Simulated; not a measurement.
# NaO2Re, RPBE with spin-orbit coupling: a self-consistent calculation at fixed positions

Program: an electronic-structure code (development build), plane waves with its own PAW datasets. The cell is a known structure type with other elements put in, then strained and with its atoms displaced. It was generated, and needn't be a real material.

## Input

Lengths are in Å, energies in eV and positions fractional. Keys for the starting density, mixing and convergence are left out.

```yaml
crystal:
  lattice:
    - [3.158817, 0.000305, -1.6e-05]
    - [-1.579145, 2.736347, 0.000136]
    - [-0.000202, -1.824081, 5.283541]
  atoms:
    - { symbol: Na, position: [0.067572, 0.005219, 0.943184] }
    - { symbol: O, position: [0.221106, 0.46143, 0.705702] }
    - { symbol: O, position: [0.714354, 0.510614, 0.300582] }
    - { symbol: Re, position: [0.477426, 0.943198, 0.510498], spin: 2, spin_axis: [-4.0e-05, -0.32634, 0.94525] }
kpoints:
  mp_grid: { grid: [7, 7, 4], shift: [0.0, 0.0, 0.5] }
magnetization:
  noncollinear: true
  spin_orbit: true
scf:
  occupations: { method: fermi_dirac, width: 0.1141 }
hamiltonian:
  pseudopotentials: { kind: paw_fr }
  xc: rpbe
basis:
  ecutwfc: 420
```

## Result

- Free energy: -13533.4178 eV per cell, -3383.3544 eV per atom (its zero depends on the PAW datasets)
- Energy extrapolated to zero smearing: -13533.3806 eV per cell
- Valence electrons: 36
- k-points at the start of the run: 196
- Spin: spinor wavefunctions
- Total spin moment of the cell: about (0.7, -1.4, 0.1) μB

Electrons near each atom are the smooth valence density's integral over a sphere (radii in Å: Na 1.40, O 0.95, Re 1.40). The spheres may overlap, only waves up to 11 Å⁻¹ are summed, and the values aren't ionic charges. The spin moments are the program's own, under a smooth weight round each atom that overlaps its neighbours', so an atom can show some of a neighbour's spin and they needn't add up to the total.

| Atom | Electrons | Spin moment (x, y, z), μB |
|---|---|---|
| Na 1 | 8.68 | 0.01, -0.02, 0.00 |
| O 2 | 5.81 | 0.11, -0.23, 0.02 |
| O 3 | 5.72 | 0.10, -0.21, 0.01 |
| Re 4 | 13.98 | 0.42, -0.90, 0.07 |

Long-wave Fourier components of the smooth valence density, as its integral over the cell times exp(-iG·r), in electrons:

| h k l | d, Å | Re | Im |
|---|---|---|---|
| 0 0 1 | 5.284 | -7.83 | 3.63 |
| 0 1 -1 | 2.697 | 0.35 | -5.32 |
| 1 0 0 | 2.696 | -1.65 | -3.71 |
| 1 -1 0 | 2.696 | 0.14 | -0.72 |
| 0 0 2 | 2.642 | 4.89 | 3.45 |
| 0 1 0 | 2.587 | 4.87 | 1.53 |
| 1 0 -1 | 2.586 | 3.80 | -4.65 |
| 1 -1 1 | 2.586 | 4.98 | -2.94 |
| 0 1 -2 | 2.252 | 15.5 | -0.43 |
| 1 0 1 | 2.252 | 18.0 | 1.24 |
| 1 -1 -1 | 2.251 | 16.0 | -3.92 |
| 0 1 1 | 2.072 | 3.14 | 0.47 |
| 1 0 -2 | 2.071 | 1.02 | -5.43 |
| 1 -1 2 | 2.071 | 3.06 | 3.61 |

This state isn't known to be the ground state.
